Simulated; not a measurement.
# PIr, HSE06: a self-consistent calculation at fixed positions

Program: an electronic-structure code (development build), plane waves with its own PAW datasets. The cell is a known structure type with other elements put in, at an estimated volume. It was generated, and needn't be a real material.

## Input

Lengths are in Å, energies in eV and positions fractional. Keys for the starting density, mixing and convergence are left out.

```yaml
crystal:
  lattice:
    - [0.0, 2.540849, 2.540849]
    - [2.540849, 0.0, 2.540849]
    - [2.540849, 2.540849, 0.0]
  atoms:
    - { symbol: P, position: [0.25, 0.25, 0.25] }
    - { symbol: Ir, position: [0.0, 0.0, 0.0] }
kpoints:
  mp_grid: { grid: [4, 4, 4], shift: [0, 0, 0] }
magnetization:
  spin_polarized: false
scf:
  occupations: { method: gaussian, width: 0.0319 }
hamiltonian:
  pseudopotentials: { kind: paw }
  xc: hse06
basis:
  ecutwfc: 420
```

## Result

The hybrid ran on the mesh above. Its free energy and density were then corrected to a 6×6×6 mesh, by adding the change that a PBE run showed between the two meshes.

- Free energy: -12693.8043 eV per cell, -6346.9021 eV per atom (its zero depends on the PAW datasets)
- Valence electrons: 22
- k-points at the start of the run: 8
- Spin: not polarised

Electrons near each atom are the smooth valence density's integral over a sphere (radii in Å: P 1.39, Ir 1.40). The spheres may overlap, only waves up to 11 Å⁻¹ are summed, and the values aren't ionic charges.

| Atom | Electrons |
|---|---|
| P 1 | 5.81 |
| Ir 2 | 16.63 |

Long-wave Fourier components of the smooth valence density, as its integral over the cell times exp(-iG·r), in electrons:

| h k l | d, Å | Re | Im |
|---|---|---|---|
| 0 0 1 | 2.934 | 9.73 | -1.66 |
| 0 1 0 | 2.934 | 9.73 | -1.66 |
| 1 0 0 | 2.934 | 9.73 | -1.66 |
| 1 1 1 | 2.934 | 9.73 | 1.66 |
| 0 1 1 | 2.541 | 7.16 | 0.00 |
| 1 0 1 | 2.541 | 7.16 | 0.00 |
| 1 1 0 | 2.541 | 7.16 | 0.00 |
| 1 2 1 | 1.797 | 4.64 | 0.00 |
| 2 1 1 | 1.797 | 4.64 | 0.00 |
| 0 1 -1 | 1.797 | 4.64 | 0.00 |
| 1 0 -1 | 1.797 | 4.64 | 0.00 |
| 1 1 2 | 1.797 | 4.64 | 0.00 |
| 1 -1 0 | 1.797 | 4.64 | 0.00 |
| 0 1 2 | 1.532 | 3.01 | -0.24 |

This state isn't known to be the ground state.
